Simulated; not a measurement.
# Ag4Cl8H4, BLYP: a self-consistent calculation at fixed positions

Program: an electronic-structure code (development build), plane waves with its own PAW datasets. The cell is a known structure type with other elements put in, at an estimated volume. It was generated, and needn't be a real material.

## Input

Lengths are in Å, energies in eV and positions fractional. Keys for the starting density, mixing and convergence are left out.

```yaml
crystal:
  lattice:
    - [6.29834, 0.0, 0.0]
    - [3.14917, -6.058225, 0.0]
    - [0.616765, 0.0, -10.032287]
  atoms:
    - { symbol: Ag, position: [0.32971, 0.73732, 0.42199] }
    - { symbol: Ag, position: [0.93297, 0.73732, 0.07801] }
    - { symbol: Ag, position: [0.67029, 0.26268, 0.57801] }
    - { symbol: Ag, position: [0.06703, 0.26268, 0.92199] }
    - { symbol: Cl, position: [0.96452, 0.77844, 0.41871] }
    - { symbol: Cl, position: [0.25704, 0.77844, 0.08129] }
    - { symbol: Cl, position: [0.03548, 0.22156, 0.58129] }
    - { symbol: Cl, position: [0.74296, 0.22156, 0.91871] }
    - { symbol: Cl, position: [0.43754, 0.63738, 0.643] }
    - { symbol: Cl, position: [0.92508, 0.63738, 0.857] }
    - { symbol: Cl, position: [0.56246, 0.36262, 0.357] }
    - { symbol: Cl, position: [0.07492, 0.36262, 0.143] }
    - { symbol: H, position: [0.418, 0.88, 0.367] }
    - { symbol: H, position: [0.702, 0.88, 0.133] }
    - { symbol: H, position: [0.582, 0.12, 0.633] }
    - { symbol: H, position: [0.298, 0.12, 0.867] }
kpoints:
  mp_grid: { grid: [3, 3, 2], shift: [0.0, 0.5, 0.5] }
magnetization:
  spin_polarized: false
scf:
  occupations: { method: methfessel_paxton, width: 0.0398 }
  lower_state_search: "off"
hamiltonian:
  pseudopotentials: { kind: paw }
  xc: blyp
basis:
  ecutwfc: 420
```

## Result

- Free energy: -39155.7902 eV per cell, -2447.2369 eV per atom (its zero depends on the PAW datasets)
- Energy extrapolated to zero smearing: -39155.7902 eV per cell
- Valence electrons: 136
- k-points at the start of the run: 6
- Spin: not polarised

Electrons near each atom are the smooth valence density's integral over a sphere (radii in Å: Ag 1.40, Cl 1.28, H 0.66). The spheres may overlap, only waves up to 11 Å⁻¹ are summed, and the values aren't ionic charges.

| Atom | Electrons |
|---|---|
| Ag 1 | 18.48 |
| Ag 2 | 18.48 |
| Ag 3 | 18.48 |
| Ag 4 | 18.48 |
| Cl 5 | 6.23 |
| Cl 6 | 6.23 |
| Cl 7 | 6.23 |
| Cl 8 | 6.23 |
| Cl 9 | 6.25 |
| Cl 10 | 6.25 |
| Cl 11 | 6.25 |
| Cl 12 | 6.25 |
| H 13 | 0.74 |
| H 14 | 0.74 |
| H 15 | 0.74 |
| H 16 | 0.74 |

Long-wave Fourier components of the smooth valence density, as its integral over the cell times exp(-iG·r), in electrons:

| h k l | d, Å | Re | Im |
|---|---|---|---|
| 0 1 0 | 6.058 | -14.1 | 0.00 |
| 1 0 0 | 5.580 | 22.7 | 0.00 |
| 1 1 0 | 5.580 | 22.7 | 0.00 |
| 0 1 1 | 5.186 | 29.4 | 0.00 |
| 0 1 -1 | 5.186 | -29.4 | 0.00 |
| 0 0 2 | 5.016 | 41.8 | 0.00 |
| 1 0 1 | 4.993 | 31.2 | 0.00 |
| 1 1 1 | 4.993 | -31.2 | 0.00 |
| 1 0 -1 | 4.768 | 52.9 | 0.00 |
| 1 1 -1 | 4.768 | -52.9 | 0.00 |
| 0 1 2 | 3.864 | 1.80 | 0.00 |
| 0 1 -2 | 3.864 | 1.80 | 0.00 |
| 1 0 2 | 3.836 | 27.5 | 0.00 |
| 1 1 2 | 3.836 | 27.5 | 0.00 |

This state isn't known to be the ground state.
